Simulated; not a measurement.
# Zr2B2O8, PBE: a self-consistent calculation at fixed positions

Program: an electronic-structure code (development build), plane waves with its own PAW datasets. The cell is a known structure type with other elements put in, then strained and with its atoms displaced. It was generated, and needn't be a real material.

## Input

Lengths are in Å, energies in eV and positions fractional. Keys for the starting density, mixing and convergence are left out.

```yaml
crystal:
  lattice:
    - [-3.33845, 3.209227, 2.902575]
    - [3.300488, -3.229866, 2.883443]
    - [3.274032, 3.165448, -2.92537]
  atoms:
    - { symbol: Zr, position: [0.890366, 0.13316, 0.752802] }
    - { symbol: Zr, position: [0.100781, 0.878812, 0.227746] }
    - { symbol: B, position: [0.618757, 0.359049, 0.287269] }
    - { symbol: B, position: [0.37632, 0.666952, 0.765305] }
    - { symbol: O, position: [0.283942, 0.198713, 0.062973] }
    - { symbol: O, position: [0.1832, 0.610316, 0.967388] }
    - { symbol: O, position: [0.65565, 0.183747, 0.406476] }
    - { symbol: O, position: [0.185928, 0.272574, 0.602711] }
    - { symbol: O, position: [0.73509, 0.807413, 0.928713] }
    - { symbol: O, position: [0.835849, 0.773486, 0.453388] }
    - { symbol: O, position: [0.393691, 0.796251, 0.578499] }
    - { symbol: O, position: [0.869451, 0.401197, 0.083283] }
kpoints:
  mp_grid: { grid: [4, 4, 4], shift: [0.0, 0.5, 0.5] }
magnetization:
  spin_polarized: false
scf:
  occupations: { method: methfessel_paxton, width: 0.1934 }
  lower_state_search: "off"
hamiltonian:
  pseudopotentials: { kind: paw }
  xc: pbe
basis:
  ecutwfc: 420
```

## Result

- Free energy: -13224.8038 eV per cell, -1102.0670 eV per atom (its zero depends on the PAW datasets)
- Energy extrapolated to zero smearing: -13224.7953 eV per cell
- Valence electrons: 78
- k-points at the start of the run: 32
- Spin: not polarised

Electrons near each atom are the smooth valence density's integral over a sphere (radii in Å: Zr 1.40, B 1.15, O 0.95). The spheres may overlap, only waves up to 11 Å⁻¹ are summed, and the values aren't ionic charges.

| Atom | Electrons |
|---|---|
| Zr 1 | 10.87 |
| Zr 2 | 10.51 |
| B 3 | 4.13 |
| B 4 | 3.98 |
| O 5 | 5.83 |
| O 6 | 5.73 |
| O 7 | 5.92 |
| O 8 | 5.72 |
| O 9 | 5.85 |
| O 10 | 5.70 |
| O 11 | 5.84 |
| O 12 | 5.63 |

Long-wave Fourier components of the smooth valence density, as its integral over the cell times exp(-iG·r), in electrons:

| h k l | d, Å | Re | Im |
|---|---|---|---|
| 1 -1 0 | 4.622 | 0.59 | 3.90 |
| 0 0 1 | 4.531 | 2.10 | 0.06 |
| 1 0 -1 | 4.371 | 7.41 | -2.43 |
| 0 1 0 | 4.315 | 8.08 | 0.19 |
| 0 1 -1 | 4.300 | -8.50 | 0.15 |
| 1 0 0 | 4.268 | 11.9 | 0.25 |
| 1 -1 -1 | 3.287 | 21.1 | -3.99 |
| 1 -1 1 | 3.187 | -21.4 | 1.12 |
| 1 1 -1 | 2.893 | -7.02 | 1.41 |
| 2 -1 -1 | 2.634 | -6.13 | 0.56 |
| 1 -2 0 | 2.616 | 5.62 | -2.14 |
| 1 0 -2 | 2.606 | 8.89 | 1.94 |
| 1 -2 1 | 2.587 | 1.84 | -1.79 |
| 2 -1 0 | 2.585 | 2.73 | -1.83 |

This state isn't known to be the ground state.
